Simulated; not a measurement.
# Au2TmIn, a composed functional: a self-consistent calculation at fixed positions

Program: an electronic-structure code (development build), plane waves with its own PAW datasets. The cell is a slab in vacuum. It was generated, and needn't be a real material.

## Input

Lengths are in Å, energies in eV and positions fractional. Keys for the starting density, mixing and convergence are left out.

```yaml
crystal:
  lattice:
    - [4.858115, 0.0, 0.0]
    - [2.318347, 4.323199, 0.0]
    - [0.0, 0.0, 20.0916251]
  atoms:
    - { symbol: Au, position: [0.301002, 0.270816, 0.42306185] }
    - { symbol: Au, position: [0.927611, 0.946476, 0.52528178] }
    - { symbol: Tm, position: [0.616326, 0.609063, 0.47792668] }
    - { symbol: In, position: [0.261448, 0.281451, 0.57693815] }
kpoints:
  mp_grid: { grid: [4, 4, 1], shift: [0.0, 0.0, 0.0] }
magnetization:
  spin_polarized: false
scf:
  occupations: { method: gaussian, width: 0.0273 }
  lower_state_search: standard
hamiltonian:
  pseudopotentials: { kind: paw }
  xc: { exchange: r2scan, correlation: pbe }
efield:
  axis: 3
  dipole_correction: true
  amplitude: -0.269
basis:
  ecutwfc: 500
```

## Result

- Free energy: -44854.1148 eV per cell, -11213.5287 eV per atom (its zero depends on the PAW datasets)
- Energy extrapolated to zero smearing: -44854.1096 eV per cell
- Valence electrons: 74
- k-points at the start of the run: 10
- Spin: not polarised

Electrons near each atom are the smooth valence density's integral over a sphere (radii in Å: Au 1.40, Tm 1.40, In 1.40). The spheres may overlap, only waves up to 11 Å⁻¹ are summed, and the values aren't ionic charges.

| Atom | Electrons |
|---|---|
| Au 1 | 17.81 |
| Au 2 | 17.84 |
| Tm 3 | 20.83 |
| In 4 | 11.30 |

Long-wave Fourier components of the smooth valence density, as the integral over the cell of the density times exp(-iG·r), in electrons:

| h k l | d, Å | Re | Im |
|---|---|---|---|
| 0 0 1 | 20.092 | -69.0 | -2.91 |
| 0 0 2 | 10.046 | 55.6 | 5.13 |
| 0 0 3 | 6.697 | -37.8 | -6.20 |
| 0 0 4 | 5.023 | 20.2 | 5.98 |
| 0 1 0 | 4.323 | -4.06 | -7.61 |
| 1 0 0 | 4.281 | -5.74 | -4.80 |
| 0 1 1 | 4.226 | 2.02 | 9.10 |
| 0 1 -1 | 4.226 | 5.34 | 0.74 |
| 1 1 0 | 4.189 | -9.20 | 1.36 |
| 1 0 1 | 4.187 | 3.69 | 8.02 |
| 1 0 -1 | 4.187 | 6.62 | -3.55 |
| 1 1 1 | 4.101 | 4.43 | 2.82 |
| 1 1 -1 | 4.101 | 9.01 | -3.43 |
| 0 0 5 | 4.018 | -6.39 | -4.80 |

This state isn't known to be the ground state. Spin polarisation was switched off, and a magnetic state may lie much lower.
